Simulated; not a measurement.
# I2Br6Cs2, r2SCAN: a self-consistent calculation at fixed positions

Program: an electronic-structure code (development build), plane waves with its own PAW datasets. The cell is a known structure type with other elements put in, at an estimated volume. It was generated, and needn't be a real material.

## Input

Lengths are in Å, energies in eV and positions fractional. Keys for the starting density, mixing and convergence are left out.

```yaml
crystal:
  lattice:
    - [0.0, 8.0553, 0.0]
    - [8.0553, 0.0, 0.0]
    - [4.02765, 4.02765, -5.869711]
  atoms:
    - { symbol: I, position: [0.0, 0.0, 0.0] }
    - { symbol: I, position: [0.5, 0.5, 0.0] }
    - { symbol: Br, position: [0.222, 0.222, 0.0] }
    - { symbol: Br, position: [0.222, 0.778, 0.0] }
    - { symbol: Br, position: [0.778, 0.778, 0.0] }
    - { symbol: Br, position: [0.778, 0.222, 0.0] }
    - { symbol: Br, position: [0.7122, 0.7122, 0.5756] }
    - { symbol: Br, position: [0.2878, 0.2878, 0.4244] }
    - { symbol: Cs, position: [0.75, 0.25, 0.5] }
    - { symbol: Cs, position: [0.25, 0.75, 0.5] }
kpoints:
  mp_grid: { grid: [3, 3, 3], shift: [0.0, 0.0, 0.0] }
magnetization:
  spin_polarized: false
scf:
  occupations: { method: fermi_dirac, width: 0.0374 }
  lower_state_search: "off"
hamiltonian:
  pseudopotentials: { kind: paw }
  xc: r2scan
basis:
  ecutwfc: 500
```

## Result

- Free energy: -43192.3087 eV per cell, -4319.2309 eV per atom (its zero depends on the PAW datasets)
- Energy extrapolated to zero smearing: -43192.3087 eV per cell
- Valence electrons: 94
- k-points at the start of the run: 6
- Spin: not polarised

Electrons near each atom are the smooth valence density's integral over a sphere (radii in Å: I 1.40, Br 1.40, Cs 1.40). The spheres may overlap, only waves up to 11 Å⁻¹ are summed, and the values aren't ionic charges.

| Atom | Electrons |
|---|---|
| I 1 | 15.18 |
| I 2 | 15.18 |
| Br 3 | 6.15 |
| Br 4 | 6.15 |
| Br 5 | 6.15 |
| Br 6 | 6.15 |
| Br 7 | 6.17 |
| Br 8 | 6.17 |
| Cs 9 | 6.66 |
| Cs 10 | 6.66 |

Long-wave Fourier components of the smooth valence density, as its integral over the cell times exp(-iG·r), in electrons:

| h k l | d, Å | Re | Im |
|---|---|---|---|
| 0 1 0 | 6.642 | 1.24 | 0.00 |
| 0 1 1 | 6.642 | 1.24 | 0.00 |
| 1 0 0 | 6.642 | 1.24 | 0.00 |
| 1 0 1 | 6.642 | 1.24 | 0.00 |
| 0 0 1 | 5.870 | 28.5 | 0.00 |
| 1 1 1 | 5.696 | 27.8 | 0.00 |
| 1 -1 0 | 5.696 | 27.8 | 0.00 |
| 1 1 0 | 4.088 | 26.9 | 0.00 |
| 1 1 2 | 4.088 | 26.9 | 0.00 |
| 1 -1 1 | 4.088 | 26.9 | 0.00 |
| 1 -1 -1 | 4.088 | 26.9 | 0.00 |
| 0 2 1 | 4.028 | 26.3 | 0.00 |
| 2 0 1 | 4.028 | 26.3 | 0.00 |
| 0 1 2 | 3.520 | 7.18 | 0.00 |

This state isn't known to be the ground state.
